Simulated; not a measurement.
# Se2Rh2, HSE06: a self-consistent calculation at fixed positions

Program: an electronic-structure code (development build), plane waves with its own PAW datasets. The cell is strained, with displaced atoms. It was generated, and needn't be a real material.

## Input

Lengths are in Å, energies in eV and positions fractional. Keys for the starting density, mixing and convergence are left out.

```yaml
crystal:
  lattice:
    - [1.778715, 3.168743, -0.014716]
    - [-1.776261, 3.167327, 0.034527]
    - [-0.074608, 0.017329, 5.495101]
  atoms:
    - { symbol: Se, position: [0.27673, 0.357984, 0.303742] }
    - { symbol: Se, position: [0.641969, 0.654324, 0.699946] }
    - { symbol: Rh, position: [0.976785, 0.131791, 0.978578], spin: 1.0 }
    - { symbol: Rh, position: [0.052385, 0.919756, 0.548105], spin: 1.0 }
kpoints:
  mp_grid: { grid: [4, 4, 2], shift: [0, 0, 0] }
magnetization:
  spin_polarized: true
scf:
  occupations: { method: fermi_dirac }
hamiltonian:
  pseudopotentials: { kind: paw }
  xc: hse06
basis:
  ecutwfc: 420
```

## Result

The hybrid ran on the mesh above. Its free energy and density were then corrected to a 6×6×4 mesh, by adding the change that a PBE run showed between the two meshes.

- Free energy: -23748.6205 eV per cell, -5937.1551 eV per atom (its zero depends on the PAW datasets)
- Valence electrons: 66
- k-points at the start of the run: 20
- Spin: collinear, with every site's spin moment under 0.01 μB

Electrons near each atom are the smooth valence density's integral over a sphere (radii in Å: Se 1.40, Rh 1.40). The spheres may overlap, only waves up to 11 Å⁻¹ are summed, and the values aren't ionic charges.

| Atom | Electrons |
|---|---|
| Se 1 | 15.43 |
| Se 2 | 16.34 |
| Rh 3 | 16.55 |
| Rh 4 | 17.46 |

Long-wave Fourier components of the smooth valence density, as its integral over the cell times exp(-iG·r), in electrons:

| h k l | d, Å | Re | Im |
|---|---|---|---|
| 0 0 1 | 5.494 | -8.35 | 6.43 |
| 1 1 0 | 3.168 | 9.07 | -7.46 |
| 1 0 0 | 3.101 | 12.6 | -4.30 |
| 0 1 0 | 3.098 | 3.87 | -2.36 |
| 1 1 1 | 2.752 | 18.3 | 0.20 |
| 0 0 2 | 2.747 | 1.56 | -2.54 |
| 1 1 -1 | 2.737 | -15.4 | -15.0 |
| 0 1 1 | 2.731 | -13.6 | -7.78 |
| 1 0 -1 | 2.725 | 19.4 | 5.71 |
| 1 0 1 | 2.677 | -12.7 | 5.03 |
| 0 1 -1 | 2.668 | 17.8 | -15.6 |
| 0 1 2 | 2.083 | 28.7 | -5.43 |
| 1 1 2 | 2.082 | 10.7 | -6.27 |
| 1 0 -2 | 2.078 | 10.3 | -0.06 |

This state isn't known to be the ground state.
